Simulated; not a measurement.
# B2Mg2F8, r2SCAN: a self-consistent calculation at fixed positions

Program: an electronic-structure code (development build), plane waves with its own PAW datasets. The cell is a known structure type with other elements put in, then strained and with its atoms displaced. It was generated, and needn't be a real material.

## Input

Lengths are in Å, energies in eV and positions fractional. Keys for the starting density, mixing and convergence are left out.

```yaml
crystal:
  lattice:
    - [3.658727, -0.013505, 0.032808]
    - [1.853107, -6.398504, -0.045645]
    - [-0.04628, -0.049785, -5.075]
  atoms:
    - { symbol: B, position: [0.83337, 0.29455, 0.470819] }
    - { symbol: B, position: [0.15831, 0.702785, 0.955039] }
    - { symbol: Mg, position: [0.439218, 0.181142, 0.998864] }
    - { symbol: Mg, position: [0.567961, 0.821143, 0.50682] }
    - { symbol: F, position: [0.300271, 0.373354, 0.192756] }
    - { symbol: F, position: [0.712176, 0.608141, 0.688027] }
    - { symbol: F, position: [0.323223, 0.340264, 0.734381] }
    - { symbol: F, position: [0.686745, 0.67221, 0.228527] }
    - { symbol: F, position: [0.481932, 0.049307, 0.314246] }
    - { symbol: F, position: [0.557463, 0.935749, 0.814168] }
    - { symbol: F, position: [0.940178, 0.152724, 0.032215] }
    - { symbol: F, position: [0.083081, 0.84375, 0.50982] }
kpoints:
  mp_grid: { grid: [5, 3, 4], shift: [0.0, 0.0, 0.5] }
magnetization:
  spin_polarized: false
scf:
  occupations: { method: fermi_dirac }
  lower_state_search: "off"
hamiltonian:
  pseudopotentials: { kind: paw }
  xc: r2scan
total_charge: -1
basis:
  ecutwfc: 500
```

## Result

- Free energy: -10632.5131 eV per cell, -886.0428 eV per atom (its zero depends on the PAW datasets)
- Energy extrapolated to zero smearing: -10632.4247 eV per cell
- Valence electrons: 83
- k-points at the start of the run: 30
- Spin: not polarised

Electrons near each atom are the smooth valence density's integral over a sphere (radii in Å: B 1.15, Mg 1.40, F 0.96). The spheres may overlap, only waves up to 11 Å⁻¹ are summed, and the values aren't ionic charges.

| Atom | Electrons |
|---|---|
| B 1 | 1.73 |
| B 2 | 1.72 |
| Mg 3 | 13.26 |
| Mg 4 | 13.44 |
| F 5 | 6.82 |
| F 6 | 6.81 |
| F 7 | 6.78 |
| F 8 | 6.75 |
| F 9 | 6.89 |
| F 10 | 6.86 |
| F 11 | 6.84 |
| F 12 | 6.84 |

Long-wave Fourier components of the smooth valence density, as its integral over the cell times exp(-iG·r), in electrons:

| h k l | d, Å | Re | Im |
|---|---|---|---|
| 0 1 0 | 6.391 | 9.88 | 0.29 |
| 0 0 1 | 5.074 | -0.12 | -0.38 |
| 0 1 1 | 4.012 | -3.33 | -23.1 |
| 0 1 -1 | 3.936 | 3.43 | -20.2 |
| 1 1 0 | 3.524 | -23.2 | 1.04 |
| 1 0 0 | 3.510 | -21.5 | 1.26 |
| 0 2 0 | 3.195 | -11.3 | 1.38 |
| 1 0 -1 | 2.918 | 1.54 | -3.47 |
| 1 1 -1 | 2.911 | -0.97 | 7.46 |
| 1 1 1 | 2.878 | 0.16 | 7.22 |
| 1 0 1 | 2.856 | -1.33 | -4.61 |
| 1 2 0 | 2.786 | 14.1 | -0.36 |
| 1 -1 0 | 2.765 | 10.2 | 0.59 |
| 0 2 1 | 2.728 | -7.74 | -14.5 |

This state isn't known to be the ground state.
